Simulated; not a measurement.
# S8In4Mn2, LDA +U: a self-consistent calculation at fixed positions

Program: an electronic-structure code (development build), plane waves with its own PAW datasets. The cell is a known structure type with other elements put in, at an estimated volume. It was generated, and needn't be a real material.

## Input

Lengths are in Å, energies in eV and positions fractional. Keys for the starting density, mixing and convergence are left out.

```yaml
crystal:
  lattice:
    - [5.47546162, 5.47546162, 0.0]
    - [-5.47546162, 5.47546162, 0.0]
    - [2.73773031, 2.73773031, -5.47450284]
  symmetry: { detect: false, time_reversal: true }
  atoms:
    - { symbol: S, position: [0.37, 0.98, 0.74] }
    - { symbol: S, position: [0.87, 0.48, 0.74] }
    - { symbol: S, position: [0.35, 0.26, 0.26] }
    - { symbol: S, position: [0.85, 0.76, 0.26] }
    - { symbol: S, position: [0.39, 0.52, 0.74] }
    - { symbol: S, position: [0.89, 0.02, 0.74] }
    - { symbol: S, position: [0.39, 0.74, 0.26] }
    - { symbol: S, position: [0.89, 0.24, 0.26] }
    - { symbol: In, position: [0.0, 0.75, 0.5] }
    - { symbol: In, position: [0.5, 0.25, 0.5] }
    - { symbol: Mn, position: [0.0, 0.0, 0.0], spin: 4.5 }
    - { symbol: Mn, position: [0.5, 0.5, 0.0], spin: 4.5 }
    - { symbol: In, position: [0.0, 0.5, 0.0] }
    - { symbol: In, position: [0.5, 0.0, 0.0] }
kpoints:
  mp_grid: { grid: [3, 3, 4], shift: [0.0, 0.5, 0.5] }
magnetization:
  spin_polarized: true
scf:
  occupations: { method: fermi_dirac }
  lower_state_search: standard
hamiltonian:
  pseudopotentials: { kind: paw }
  xc: lda
  hubbard:
    projectors: all-electron-ortho-atomic
    sites:
      - { species: Mn, l: d, u_eff: 3.46 }
      - { species: S, l: p, u_eff: 0.0 }
    v: [{ species: [Mn, S], l: [d, p], v: 0.96, r_cut: 2.815 }]
basis:
  ecutwfc: 420
```

## Result

- Free energy: -36472.6827 eV per cell, -2605.1916 eV per atom (its zero depends on the PAW datasets)
- Energy extrapolated to zero smearing: -36472.6826 eV per cell
- Valence electrons: 130
- k-points at the start of the run: 18
- Spin: collinear
- Total spin moment of the cell: about 0.0 μB

Electrons near each atom are the smooth valence density's integral over a sphere (radii in Å: S 1.32, In 1.40, Mn 1.40). The spheres may overlap, only waves up to 11 Å⁻¹ are summed, and the values aren't ionic charges. The spin moments are the program's own, from other spheres that don't overlap.

| Atom | Electrons | Spin moment, μB |
|---|---|---|
| S 1 | 5.36 | 0.02 |
| S 2 | 5.36 | -0.02 |
| S 3 | 5.36 | -0.03 |
| S 4 | 5.36 | 0.03 |
| S 5 | 5.36 | -0.02 |
| S 6 | 5.36 | 0.02 |
| S 7 | 5.36 | -0.03 |
| S 8 | 5.36 | 0.03 |
| In 9 | 11.59 | 0.00 |
| In 10 | 11.59 | 0.00 |
| Mn 11 | 14.35 | 4.02 |
| Mn 12 | 14.35 | -4.02 |
| In 13 | 11.58 | 0.00 |
| In 14 | 11.58 | 0.00 |

Long-wave Fourier components of the smooth valence density, as the integral over the cell of the density times exp(-iG·r), in electrons:

| h k l | d, Å | Re | Im |
|---|---|---|---|
| 0 0 1 | 5.474 | 23.8 | 0.00 |
| 1 1 0 | 4.897 | 6.60 | 17.0 |
| 1 -1 0 | 4.897 | 6.60 | -17.0 |
| 1 1 1 | 4.897 | 6.60 | -17.0 |
| 1 -1 1 | 4.897 | 6.60 | 17.0 |
| 0 2 0 | 3.872 | 22.9 | 0.00 |
| 2 0 1 | 3.872 | 22.9 | 0.00 |
| 2 0 0 | 3.161 | 52.8 | 22.6 |
| 0 2 1 | 3.161 | 52.8 | 22.6 |
| 0 2 -1 | 3.161 | 52.8 | -22.6 |
| 2 0 2 | 3.161 | 52.8 | -22.6 |
| 1 1 -1 | 3.037 | 4.66 | -16.6 |
| 1 -1 -1 | 3.037 | 4.66 | 16.6 |
| 1 1 2 | 3.037 | 4.66 | 16.6 |

This state isn't known to be the ground state.
